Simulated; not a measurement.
# N2Ti2IPd, HSE06: a self-consistent calculation at fixed positions

Program: an electronic-structure code (development build), plane waves with its own PAW datasets. The cell is a crystal's, with a point defect. It was generated, and needn't be a real material.

## Input

Lengths are in Å, energies in eV and positions fractional. Keys for the starting density, mixing and convergence are left out.

```yaml
crystal:
  lattice:
    - [3.647097, -0.001717, 0.006561]
    - [-0.001532, 3.262452, 0.005685]
    - [0.014908, 0.014484, 8.352062]
  atoms:
    - { symbol: "N", position: [0.996805, 0.984433, 0.971436] }
    - { symbol: "N", position: [0.51108, 0.525231, 0.013658] }
    - { symbol: Ti, position: [0.006207, 0.522791, 0.079877], spin: 1.0 }
    - { symbol: Ti, position: [0.511324, 0.003358, 0.921903], spin: 1.0 }
    - { symbol: I, position: [0.011851, 0.010248, 0.315914] }
    - { symbol: Pd, position: [0.495327, 0.45796, 0.686353], spin: 1.0 }
kpoints:
  mp_grid: { grid: [3, 3, 1], shift: [0, 0, 0] }
magnetization:
  spin_polarized: true
scf:
  occupations: { method: fermi_dirac }
hamiltonian:
  pseudopotentials: { kind: paw }
  xc: hse06
total_charge: -1
basis:
  ecutwfc: 420
```

## Result

The hybrid ran on the mesh above. Its free energy and density were then corrected to a 5×6×2 mesh, by adding the change that a PBE run showed between the two meshes.

- Free energy: -20249.0384 eV per cell, -3374.8397 eV per atom (its zero depends on the PAW datasets)
- Valence electrons: 70
- k-points at the start of the run: 5
- Spin: collinear
- Total spin moment of the cell: about 0.2 μB

Electrons near each atom are the smooth valence density's integral over a sphere (radii in Å: N 1.02, Ti 1.40, I 1.40, Pd 1.40). The spheres may overlap, only waves up to 11 Å⁻¹ are summed, and the values aren't ionic charges. The spin moments are the program's own, from other spheres that don't overlap.

| Atom | Electrons | Spin moment, μB |
|---|---|---|
| N 1 | 5.44 | 0.00 |
| N 2 | 5.47 | 0.00 |
| Ti 3 | 12.75 | 0.00 |
| Ti 4 | 12.97 | 0.04 |
| I 5 | 15.43 | 0.00 |
| Pd 6 | 17.33 | 0.03 |

Long-wave Fourier components of the smooth valence density, as its integral over the cell times exp(-iG·r), in electrons:

| h k l | d, Å | Re | Im |
|---|---|---|---|
| 0 0 1 | 8.352 | 16.0 | 1.71 |
| 0 0 2 | 4.176 | -0.84 | -0.34 |
| 1 0 0 | 3.647 | -1.61 | -0.63 |
| 1 0 1 | 3.347 | -0.43 | -27.2 |
| 1 0 -1 | 3.338 | 1.21 | 29.3 |
| 0 1 0 | 3.262 | -1.05 | -2.05 |
| 0 1 1 | 3.042 | 3.21 | -8.92 |
| 0 1 -1 | 3.035 | -2.43 | 15.2 |
| 0 0 3 | 2.784 | 26.5 | -0.22 |
| 1 0 2 | 2.752 | 0.67 | 6.09 |
| 1 0 -2 | 2.742 | 1.30 | -3.84 |
| 0 1 2 | 2.575 | 0.40 | 29.2 |
| 0 1 -2 | 2.567 | 1.65 | -22.2 |
| 1 -1 0 | 2.433 | 11.4 | -2.64 |

This state isn't known to be the ground state. A hybrid can settle in a wrong state on a partly filled d or f shell, so these values are doubtful.
